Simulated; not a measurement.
# Hf2Si2Se2, a composed functional: a self-consistent calculation at fixed positions

Program: an electronic-structure code (development build), plane waves with its own PAW datasets. The cell is a slab in vacuum. It was generated, and needn't be a real material.

## Input

Lengths are in Å, energies in eV and positions fractional. Keys for the starting density, mixing and convergence are left out.

```yaml
crystal:
  lattice:
    - [3.590491, 0.0, 0.0]
    - [0.029834, -3.631608, 0.0]
    - [0.0, 0.0, 23.06582437]
  atoms:
    - { symbol: Hf, position: [0.502559, 0.021141, 0.36851057] }
    - { symbol: Hf, position: [0.051583, 0.496629, 0.53452981] }
    - { symbol: Si, position: [0.078691, 0.984809, 0.62964262] }
    - { symbol: Si, position: [0.566638, 0.496009, 0.63148943] }
    - { symbol: Se, position: [0.52981, 0.99944, 0.48770736] }
    - { symbol: Se, position: [0.00567, 0.50032, 0.41178458] }
kpoints:
  mp_grid: { grid: [5, 5, 1], shift: [0.5, 0.5, 0.0] }
magnetization:
  spin_polarized: false
scf:
  occupations: { method: fermi_dirac, width: 0.0182 }
  lower_state_search: "off"
hamiltonian:
  pseudopotentials: { kind: paw }
  xc: { exchange: { rpw86: 0.16, rpbe: 0.84 }, correlation: lda }
efield:
  axis: 3
  dipole_correction: true
  amplitude: -0.201
basis:
  ecutwfc: 420
```

## Result

- Free energy: -43999.3832 eV per cell, -7333.2305 eV per atom (its zero depends on the PAW datasets)
- Energy extrapolated to zero smearing: -43999.3767 eV per cell
- Valence electrons: 92
- k-points at the start of the run: 13
- Spin: not polarised

Electrons near each atom are the smooth valence density's integral over a sphere (radii in Å: Hf 1.40, Si 1.40, Se 1.40). The spheres may overlap, only waves up to 11 Å⁻¹ are summed, and the values aren't ionic charges.

| Atom | Electrons |
|---|---|
| Hf 1 | 23.90 |
| Hf 2 | 23.98 |
| Si 3 | 3.34 |
| Si 4 | 3.34 |
| Se 5 | 15.36 |
| Se 6 | 15.35 |

Long-wave Fourier components of the smooth valence density, as the integral over the cell of the density times exp(-iG·r), in electrons:

| h k l | d, Å | Re | Im |
|---|---|---|---|
| 0 0 1 | 23.066 | -77.3 | -17.2 |
| 0 0 2 | 11.533 | 42.5 | 23.4 |
| 0 0 3 | 7.689 | -8.25 | -14.4 |
| 0 0 4 | 5.766 | -8.42 | -4.65 |
| 0 0 5 | 4.613 | 4.67 | 23.2 |
| 0 0 6 | 3.844 | 9.55 | -31.7 |
| 0 1 0 | 3.632 | -0.31 | -2.78 |
| 1 0 0 | 3.590 | -0.71 | -4.14 |
| 0 1 1 | 3.587 | 2.28 | -10.7 |
| 0 1 -1 | 3.587 | 6.00 | 14.7 |
| 1 0 1 | 3.548 | -1.64 | 16.4 |
| 1 0 -1 | 3.548 | -4.80 | -8.42 |
| 0 1 2 | 3.464 | -9.70 | 17.7 |
| 0 1 -2 | 3.464 | -14.5 | -17.9 |

This state isn't known to be the ground state.
